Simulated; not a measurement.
# Ag2Sc2Si4, a composed functional: a self-consistent calculation at fixed positions

Program: an electronic-structure code (development build), plane waves with its own PAW datasets. The cell is a known structure type with other elements put in, then strained and with its atoms displaced. It was generated, and needn't be a real material.

## Input

Lengths are in Å, energies in eV and positions fractional. Keys for the starting density, mixing and convergence are left out.

```yaml
crystal:
  lattice:
    - [1.815284, 3.166693, -0.002484]
    - [-1.800459, 3.158134, 0.008904]
    - [-0.04363, 0.014199, 13.878184]
  atoms:
    - { symbol: Ag, position: [0.333791, 0.31652, 0.252583] }
    - { symbol: Ag, position: [0.653338, 0.671667, 0.753257] }
    - { symbol: Sc, position: [0.001952, 0.976354, 0.996252] }
    - { symbol: Sc, position: [0.968411, 0.009507, 0.500939] }
    - { symbol: Si, position: [0.356813, 0.311555, 0.084946] }
    - { symbol: Si, position: [0.6503, 0.67232, 0.586092] }
    - { symbol: Si, position: [0.329227, 0.351815, 0.415129] }
    - { symbol: Si, position: [0.662398, 0.664181, 0.916209] }
kpoints:
  mp_grid: { grid: [6, 6, 2], shift: [0.0, 0.0, 0.5] }
magnetization:
  spin_polarized: false
scf:
  occupations: { method: gaussian, width: 0.0241 }
  lower_state_search: "off"
hamiltonian:
  pseudopotentials: { kind: paw }
  xc: { exchange: r2scan, correlation: pbesol }
basis:
  ecutwfc: 500
```

## Result

- Free energy: -22069.0407 eV per cell, -2758.6301 eV per atom (its zero depends on the PAW datasets)
- Energy extrapolated to zero smearing: -22069.0400 eV per cell
- Valence electrons: 76
- k-points at the start of the run: 36
- Spin: not polarised

Electrons near each atom are the smooth valence density's integral over a sphere (radii in Å: Ag 1.40, Sc 1.40, Si 1.40). The spheres may overlap, only waves up to 11 Å⁻¹ are summed, and the values aren't ionic charges.

| Atom | Electrons |
|---|---|
| Ag 1 | 18.16 |
| Ag 2 | 18.16 |
| Sc 3 | 10.40 |
| Sc 4 | 10.39 |
| Si 5 | 3.55 |
| Si 6 | 3.59 |
| Si 7 | 3.65 |
| Si 8 | 3.71 |

Long-wave Fourier components of the smooth valence density, as its integral over the cell times exp(-iG·r), in electrons:

| h k l | d, Å | Re | Im |
|---|---|---|---|
| 0 0 1 | 13.878 | 0.10 | 0.32 |
| 0 0 2 | 6.939 | -9.19 | 1.58 |
| 0 0 3 | 4.626 | -0.12 | 0.78 |
| 0 0 4 | 3.470 | 38.9 | -1.47 |
| 1 1 0 | 3.162 | -2.65 | 0.81 |
| 1 0 0 | 3.145 | -3.59 | 0.70 |
| 0 1 0 | 3.133 | -0.67 | 0.20 |
| 1 1 1 | 3.085 | 23.9 | 1.42 |
| 1 1 -1 | 3.082 | -24.0 | -2.35 |
| 1 0 -1 | 3.071 | 23.5 | -0.13 |
| 1 0 1 | 3.065 | -23.5 | -1.51 |
| 0 1 1 | 3.060 | -24.9 | 0.97 |
| 0 1 -1 | 3.051 | 25.0 | 2.31 |
| 1 1 2 | 2.880 | 24.1 | 2.48 |

This state isn't known to be the ground state.
